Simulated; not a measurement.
# CoN6C6H3, PBE: a self-consistent calculation at fixed positions

Program: an electronic-structure code (development build), plane waves with its own PAW datasets. The cell is disordered. It was generated, and needn't be a real material.

## Input

Lengths are in Å, energies in eV and positions fractional. Keys for the starting density, mixing and convergence are left out.

```yaml
crystal:
  lattice:
    - [6.424084, 0.640921, -0.161453]
    - [0.240747, 6.041239, -0.358775]
    - [0.630011, 0.219463, 5.606078]
  atoms:
    - { symbol: Co, position: [0.310861, 0.481009, 0.221239] }
    - { symbol: "N", position: [0.091274, 0.74599, 0.629174] }
    - { symbol: "N", position: [0.88774, 0.405596, 0.323556] }
    - { symbol: "N", position: [0.777065, 0.788346, 0.428241] }
    - { symbol: "N", position: [0.639276, 0.982809, 0.006834] }
    - { symbol: "N", position: [0.22461, 0.382992, 0.746879] }
    - { symbol: "N", position: [0.002863, 0.138006, 0.604314] }
    - { symbol: C, position: [0.929109, 0.680837, 0.02276] }
    - { symbol: C, position: [0.538642, 0.556956, 0.63149] }
    - { symbol: C, position: [0.77177, 0.338444, 0.935605] }
    - { symbol: C, position: [0.622705, 0.175073, 0.430175] }
    - { symbol: C, position: [0.366747, 0.913206, 0.409559] }
    - { symbol: C, position: [0.061337, 0.046541, 0.026724] }
    - { symbol: H, position: [0.862614, 0.542562, 0.662067] }
    - { symbol: H, position: [0.337933, 0.044571, 0.799734] }
    - { symbol: H, position: [0.51895, 0.22703, 0.789722] }
kpoints:
  mp_grid: { grid: [3, 3, 3], shift: [0.5, 0.0, 0.5] }
magnetization:
  spin_polarized: false
scf:
  occupations: { method: fermi_dirac }
  lower_state_search: "off"
hamiltonian:
  pseudopotentials: { kind: paw }
  xc: pbe
basis:
  ecutwfc: 420
```

## Result

- Free energy: -8915.4450 eV per cell, -557.2153 eV per atom (its zero depends on the PAW datasets)
- Energy extrapolated to zero smearing: -8915.1730 eV per cell
- Valence electrons: 74
- k-points at the start of the run: 14
- Spin: not polarised

Electrons near each atom are the smooth valence density's integral over a sphere (radii in Å: Co 1.39, N 1.02, C 1.06, H 0.66). The spheres may overlap, only waves up to 11 Å⁻¹ are summed, and the values aren't ionic charges.

| Atom | Electrons |
|---|---|
| Co 1 | 15.60 |
| N 2 | 4.09 |
| N 3 | 4.12 |
| N 4 | 4.08 |
| N 5 | 4.09 |
| N 6 | 4.12 |
| N 7 | 4.06 |
| C 8 | 2.87 |
| C 9 | 2.88 |
| C 10 | 2.89 |
| C 11 | 2.88 |
| C 12 | 2.84 |
| C 13 | 2.83 |
| H 14 | 0.38 |
| H 15 | 0.40 |
| H 16 | 0.41 |

Long-wave Fourier components of the smooth valence density, as the integral over the cell of the density times exp(-iG·r), in electrons:

| h k l | d, Å | Re | Im |
|---|---|---|---|
| 1 0 0 | 6.367 | 2.43 | -6.31 |
| 0 1 0 | 5.995 | -12.6 | -3.13 |
| 0 0 1 | 5.620 | -3.81 | -8.97 |
| 1 1 0 | 4.711 | 1.37 | 13.8 |
| 1 0 1 | 4.423 | -5.73 | 5.92 |
| 0 1 -1 | 4.160 | -1.10 | -13.3 |
| 1 -1 0 | 4.085 | 4.14 | 11.0 |
| 0 1 1 | 4.043 | -0.02 | 7.24 |
| 1 0 -1 | 4.031 | 4.43 | -6.74 |
| 1 1 1 | 3.696 | 7.55 | 5.05 |
| 1 1 -1 | 3.531 | -10.4 | 4.57 |
| 1 -1 1 | 3.436 | 9.25 | 1.95 |
| 1 -1 -1 | 3.186 | -9.51 | 2.93 |
| 2 0 0 | 3.183 | -8.11 | 6.36 |

This state isn't known to be the ground state. Spin polarisation was switched off, and a magnetic state may lie much lower.
